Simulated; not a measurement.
# Tb2Cd6, r2SCAN: a self-consistent calculation at fixed positions

Program: an electronic-structure code (development build), plane waves with its own PAW datasets. The cell is a known structure type with other elements put in, then strained and with its atoms displaced. It was generated, and needn't be a real material.

## Input

Lengths are in Å, energies in eV and positions fractional. Keys for the starting density, mixing and convergence are left out.

```yaml
crystal:
  lattice:
    - [-0.003304, 4.564048, -0.01622]
    - [4.578832, -0.003304, -0.007521]
    - [2.30328, 2.313835, -9.440944]
  atoms:
    - { symbol: Tb, position: [0.128706, 0.112043, 0.770585] }
    - { symbol: Tb, position: [0.882321, 0.883981, 0.23032] }
    - { symbol: Cd, position: [0.492294, 0.01887, 0.993135] }
    - { symbol: Cd, position: [0.01139, 0.504779, 4.6e-05] }
    - { symbol: Cd, position: [0.745224, 0.269141, 0.488026] }
    - { symbol: Cd, position: [0.269219, 0.758688, 0.49357] }
    - { symbol: Cd, position: [0.610277, 0.630862, 0.745914] }
    - { symbol: Cd, position: [0.358526, 0.375635, 0.253257] }
kpoints:
  mp_grid: { grid: [4, 4, 2], shift: [0.5, 0.0, 0.5] }
magnetization:
  spin_polarized: false
scf:
  occupations: { method: gaussian, width: 0.0921 }
  lower_state_search: standard
hamiltonian:
  pseudopotentials: { kind: paw }
  xc: r2scan
basis:
  ecutwfc: 500
```

## Result

- Free energy: -69513.2051 eV per cell, -8689.1506 eV per atom (its zero depends on the PAW datasets)
- Energy extrapolated to zero smearing: -69513.1723 eV per cell
- Valence electrons: 158
- k-points at the start of the run: 16
- Spin: not polarised

Electrons near each atom are the smooth valence density's integral over a sphere (radii in Å: Tb 1.40, Cd 1.40). The spheres may overlap, only waves up to 11 Å⁻¹ are summed, and the values aren't ionic charges.

| Atom | Electrons |
|---|---|
| Tb 1 | 16.76 |
| Tb 2 | 16.76 |
| Cd 3 | 18.80 |
| Cd 4 | 18.80 |
| Cd 5 | 18.71 |
| Cd 6 | 18.71 |
| Cd 7 | 18.75 |
| Cd 8 | 18.76 |

Long-wave Fourier components of the smooth valence density, as the integral over the cell of the density times exp(-iG·r), in electrons:

| h k l | d, Å | Re | Im |
|---|---|---|---|
| 0 0 1 | 9.429 | 3.70 | -1.41 |
| 0 0 2 | 4.714 | 4.19 | 5.31 |
| 0 1 1 | 4.453 | -0.80 | -0.13 |
| 0 1 0 | 4.446 | -2.02 | -0.60 |
| 1 0 1 | 4.443 | 3.25 | -5.82 |
| 1 0 0 | 4.429 | -4.64 | -4.85 |
| 0 1 2 | 3.707 | 7.27 | -0.45 |
| 1 0 2 | 3.706 | 5.38 | -0.51 |
| 0 1 -1 | 3.695 | 8.97 | -2.98 |
| 1 0 -1 | 3.681 | 7.79 | 1.28 |
| 1 -1 0 | 3.235 | -3.84 | -0.76 |
| 1 1 1 | 3.230 | -3.89 | 5.58 |
| 0 0 3 | 3.143 | -6.55 | -2.91 |
| 1 1 2 | 3.063 | 3.46 | 0.52 |

This state isn't known to be the ground state. Spin polarisation was switched off, and a magnetic state may lie much lower.
